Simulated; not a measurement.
# Ti10Ga4Co2, r2SCAN +U: a self-consistent calculation at fixed positions

Program: an electronic-structure code (development build), plane waves with its own PAW datasets. The cell is a known structure type with other elements put in, at an estimated volume. It was generated, and needn't be a real material.

## Input

Lengths are in Å, energies in eV and positions fractional. Keys for the starting density, mixing and convergence are left out.

```yaml
crystal:
  lattice:
    - [0.0, 0.0, 4.885228]
    - [4.892772, -4.892772, 2.442614]
    - [4.892772, 4.892772, -2.442614]
  atoms:
    - { symbol: Ti, position: [0.75, 0.5, 0.5] }
    - { symbol: Ti, position: [0.25, 0.5, 0.5] }
    - { symbol: Ga, position: [0.6608, 0.5, 0.8216] }
    - { symbol: Ga, position: [0.1608, 0.1784, 0.5] }
    - { symbol: Ga, position: [0.3392, 0.5, 0.1784] }
    - { symbol: Ga, position: [0.8392, 0.8216, 0.5] }
    - { symbol: Ti, position: [0.2204, 0.8541, 0.2949] }
    - { symbol: Ti, position: [0.0745, 0.7051, 0.8541] }
    - { symbol: Ti, position: [0.7796, 0.1459, 0.7051] }
    - { symbol: Ti, position: [0.9255, 0.2949, 0.1459] }
    - { symbol: Ti, position: [0.2796, 0.2949, 0.8541] }
    - { symbol: Ti, position: [0.4255, 0.8541, 0.7051] }
    - { symbol: Ti, position: [0.7204, 0.7051, 0.1459] }
    - { symbol: Ti, position: [0.5745, 0.1459, 0.2949] }
    - { symbol: Co, position: [0.25, 0.0, 0.0] }
    - { symbol: Co, position: [0.75, 0.0, 0.0] }
kpoints:
  mp_grid: { grid: [4, 3, 3], shift: [0.5, 0.5, 0.5] }
magnetization:
  spin_polarized: false
scf:
  occupations: { method: cold, width: 0.1631 }
  lower_state_search: "off"
hamiltonian:
  pseudopotentials: { kind: paw }
  xc: r2scan
  hubbard:
    projectors: all-electron-ortho-atomic
    sites:
      - { species: Co, l: d, u_eff: 1.48 }
      - { species: Ti, l: d, u_eff: 5.82 }
basis:
  ecutwfc: 500
```

## Result

- Free energy: -50413.1209 eV per cell, -3150.8201 eV per atom (its zero depends on the PAW datasets)
- Energy extrapolated to zero smearing: -50413.1140 eV per cell
- Valence electrons: 206
- k-points at the start of the run: 12
- Spin: not polarised

Electrons near each atom are the smooth valence density's integral over a sphere (radii in Å: Ti 1.40, Ga 1.40, Co 1.39). The spheres may overlap, only waves up to 11 Å⁻¹ are summed, and the values aren't ionic charges.

| Atom | Electrons |
|---|---|
| Ti 1 | 11.34 |
| Ti 2 | 11.34 |
| Ga 3 | 12.76 |
| Ga 4 | 12.76 |
| Ga 5 | 12.76 |
| Ga 6 | 12.76 |
| Ti 7 | 10.95 |
| Ti 8 | 10.95 |
| Ti 9 | 10.95 |
| Ti 10 | 10.95 |
| Ti 11 | 10.95 |
| Ti 12 | 10.95 |
| Ti 13 | 10.95 |
| Ti 14 | 10.95 |
| Co 15 | 17.23 |
| Co 16 | 17.23 |

Eigenvalues of the Hubbard occupation matrices (for one spin):

- Ti 1 3d: 0.15 0.20 0.31 0.31 0.48
- Ti 2 3d: 0.15 0.20 0.31 0.31 0.48
- Ti 7 3d: 0.11 0.14 0.15 0.41 0.55
- Ti 8 3d: 0.11 0.14 0.15 0.41 0.55
- Ti 9 3d: 0.11 0.14 0.15 0.41 0.55
- Ti 10 3d: 0.11 0.14 0.15 0.41 0.55
- Ti 11 3d: 0.11 0.14 0.15 0.41 0.55
- Ti 12 3d: 0.11 0.14 0.15 0.41 0.55
- Ti 13 3d: 0.11 0.14 0.15 0.41 0.55
- Ti 14 3d: 0.11 0.14 0.15 0.41 0.55
- Co 15 3d: 0.71 0.74 0.80 0.86 0.87
- Co 16 3d: 0.71 0.74 0.80 0.86 0.87

Long-wave Fourier components of the smooth valence density, as its integral over the cell times exp(-iG·r), in electrons:

| h k l | d, Å | Re | Im |
|---|---|---|---|
| 0 0 1 | 6.919 | 11.1 | 0.00 |
| 0 1 0 | 6.919 | 11.1 | 0.00 |
| 0 1 1 | 4.893 | 17.4 | 0.00 |
| 0 1 -1 | 4.893 | 17.4 | 0.00 |
| 0 0 2 | 3.460 | 15.5 | 0.00 |
| 0 2 0 | 3.460 | 15.5 | 0.00 |
| 1 0 1 | 3.260 | -9.99 | 0.00 |
| 1 0 -2 | 3.260 | 10.0 | 0.00 |
| 1 1 1 | 3.260 | 9.98 | 0.00 |
| 1 1 -2 | 3.260 | -9.99 | 0.00 |
| 1 2 0 | 3.260 | -10.0 | 0.00 |
| 1 2 -1 | 3.260 | 9.99 | 0.00 |
| 1 -1 0 | 3.260 | 9.99 | 0.00 |
| 1 -1 -1 | 3.260 | -9.98 | 0.00 |

A later search on this cell and these settings reached a lower state, so the state above isn't the ground state.
